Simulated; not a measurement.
# GeBaAg2SSe3, revPBE0: a self-consistent calculation at fixed positions

Program: an electronic-structure code (development build), plane waves with its own PAW datasets. The cell is a crystal's, with a point defect. It was generated, and needn't be a real material.

## Input

Lengths are in Å, energies in eV and positions fractional. Keys for the starting density, mixing and convergence are left out.

```yaml
crystal:
  lattice:
    - [-3.569753, 3.50627, 3.927947]
    - [3.404793, -3.682769, 3.942199]
    - [3.401356, 3.519125, -4.083273]
  atoms:
    - { symbol: Ge, position: [0.487089, 0.490436, 0.006671] }
    - { symbol: Ba, position: [0.019, 0.019162, 0.019853] }
    - { symbol: Ag, position: [0.715072, 0.207317, 0.506781] }
    - { symbol: Ag, position: [0.284089, 0.779639, 0.478653] }
    - { symbol: S, position: [0.841078, 0.821881, 0.36139] }
    - { symbol: Se, position: [0.475231, 0.482946, 0.622764] }
    - { symbol: Se, position: [0.135388, 0.512789, 0.988784] }
    - { symbol: Se, position: [0.526109, 0.150157, 0.996032] }
kpoints:
  mp_grid: { grid: [2, 2, 2], shift: [0, 0, 0] }
magnetization:
  spin_polarized: false
scf:
  occupations: { method: fermi_dirac }
hamiltonian:
  pseudopotentials: { kind: paw }
  xc: revpbe0
total_charge: 1
basis:
  ecutwfc: 420
```

## Result

The hybrid ran on the mesh above. Its free energy and density were then corrected to a 4×4×4 mesh, by adding the change that a revPBE run showed between the two meshes.

- Free energy: -42792.8771 eV per cell, -5349.1096 eV per atom (its zero depends on the PAW datasets)
- Valence electrons: 115
- k-points at the start of the run: 8
- Spin: not polarised

Electrons near each atom are the smooth valence density's integral over a sphere (radii in Å: Ge 1.40, Ba 1.40, Ag 1.40, S 1.32, Se 1.40). The spheres may overlap, only waves up to 11 Å⁻¹ are summed, and the values aren't ionic charges.

| Atom | Electrons |
|---|---|
| Ge 1 | 13.55 |
| Ba 2 | 7.35 |
| Ag 3 | 17.97 |
| Ag 4 | 18.07 |
| S 5 | 5.44 |
| Se 6 | 15.07 |
| Se 7 | 15.27 |
| Se 8 | 15.18 |

Long-wave Fourier components of the smooth valence density, as its integral over the cell times exp(-iG·r), in electrons:

| h k l | d, Å | Re | Im |
|---|---|---|---|
| 0 1 -1 | 5.357 | -16.9 | -0.96 |
| 1 0 -1 | 5.254 | 3.12 | 0.23 |
| 1 0 0 | 5.117 | -28.1 | -8.17 |
| 0 1 0 | 5.034 | -15.5 | -8.62 |
| 1 -1 0 | 5.006 | -15.4 | 1.51 |
| 0 0 1 | 4.764 | 0.61 | 4.67 |
| 1 1 -1 | 3.929 | -29.4 | 9.03 |
| 1 -1 1 | 3.507 | 13.7 | 4.15 |
| 1 -1 -1 | 3.398 | 15.4 | -6.32 |
| 1 1 -2 | 3.127 | 24.5 | 33.2 |
| 0 2 -1 | 3.092 | 35.6 | -23.1 |
| 2 0 -1 | 3.089 | 37.2 | -26.4 |
| 1 -2 1 | 2.971 | 17.5 | -23.7 |
| 1 1 0 | 2.944 | 32.8 | 24.7 |

This state isn't known to be the ground state.
